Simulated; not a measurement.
# Sb8Nd4Cu4, PBE: a self-consistent calculation at fixed positions

Program: an electronic-structure code (development build), plane waves with its own PAW datasets. The cell is disordered. It was generated, and needn't be a real material.

## Input

Lengths are in Å, energies in eV and positions fractional. Keys for the starting density, mixing and convergence are left out.

```yaml
crystal:
  lattice:
    - [6.880603, 0.57689, -0.566478]
    - [1.142105, 6.369142, 0.496093]
    - [0.2839, -0.484104, 8.551238]
  atoms:
    - { symbol: Sb, position: [0.400264, 0.188334, 0.276578] }
    - { symbol: Sb, position: [0.329353, 0.022435, 0.644847] }
    - { symbol: Sb, position: [0.912565, 0.16157, 0.77596] }
    - { symbol: Sb, position: [0.277312, 0.492579, 0.048019] }
    - { symbol: Nd, position: [0.223005, 0.815684, 0.350904] }
    - { symbol: Nd, position: [0.954712, 0.324497, 0.192375] }
    - { symbol: Nd, position: [0.743744, 0.77652, 0.814709] }
    - { symbol: Nd, position: [0.051079, 0.462864, 0.566732] }
    - { symbol: Cu, position: [0.357724, 0.07318, 0.947201] }
    - { symbol: Cu, position: [0.783899, 0.754219, 0.324417] }
    - { symbol: Cu, position: [0.628614, 0.391019, 0.934595] }
    - { symbol: Cu, position: [0.697052, 0.03717, 0.099472] }
    - { symbol: Sb, position: [0.601432, 0.456402, 0.393717] }
    - { symbol: Sb, position: [0.43995, 0.569732, 0.66466] }
    - { symbol: Sb, position: [0.067682, 0.897887, 0.015999] }
    - { symbol: Sb, position: [0.667189, 0.062299, 0.519915] }
kpoints:
  mp_grid: { grid: [3, 3, 2], shift: [0.0, 0.5, 0.5] }
magnetization:
  spin_polarized: false
scf:
  occupations: { method: fermi_dirac }
  lower_state_search: "off"
hamiltonian:
  pseudopotentials: { kind: paw }
  xc: pbe
basis:
  ecutwfc: 420
```

## Result

- Free energy: -107691.3834 eV per cell, -6730.7115 eV per atom (its zero depends on the PAW datasets)
- Energy extrapolated to zero smearing: -107690.1848 eV per cell
- Valence electrons: 252
- k-points at the start of the run: 9
- Spin: not polarised

Electrons near each atom are the smooth valence density's integral over a sphere (radii in Å: Sb 1.40, Nd 1.40, Cu 1.40). The spheres may overlap, only waves up to 11 Å⁻¹ are summed, and the values aren't ionic charges.

| Atom | Electrons |
|---|---|
| Sb 1 | 13.44 |
| Sb 2 | 13.35 |
| Sb 3 | 13.33 |
| Sb 4 | 13.32 |
| Nd 5 | 11.69 |
| Nd 6 | 11.67 |
| Nd 7 | 11.70 |
| Nd 8 | 11.67 |
| Cu 9 | 18.50 |
| Cu 10 | 18.51 |
| Cu 11 | 18.58 |
| Cu 12 | 18.60 |
| Sb 13 | 13.45 |
| Sb 14 | 13.32 |
| Sb 15 | 13.45 |
| Sb 16 | 13.41 |

Long-wave Fourier components of the smooth valence density, as its integral over the cell times exp(-iG·r), in electrons:

| h k l | d, Å | Re | Im |
|---|---|---|---|
| 0 0 1 | 8.550 | 18.0 | -8.48 |
| 1 0 0 | 6.695 | -27.2 | 16.6 |
| 0 1 0 | 6.278 | 19.9 | -17.2 |
| 1 0 -1 | 5.437 | -6.28 | 2.12 |
| 1 1 0 | 5.293 | -0.78 | 14.2 |
| 0 1 1 | 5.163 | 21.7 | -17.1 |
| 1 0 1 | 5.119 | 9.63 | -7.90 |
| 0 1 -1 | 4.963 | 10.4 | -19.4 |
| 1 1 -1 | 4.529 | -9.95 | -4.06 |
| 1 1 1 | 4.472 | 35.8 | 24.9 |
| 0 0 2 | 4.275 | 14.0 | 8.45 |
| 1 -1 0 | 4.093 | 4.73 | -15.9 |
| 1 -1 -1 | 3.789 | 12.2 | -9.93 |
| 1 0 -2 | 3.709 | 6.59 | -0.12 |

This state isn't known to be the ground state.
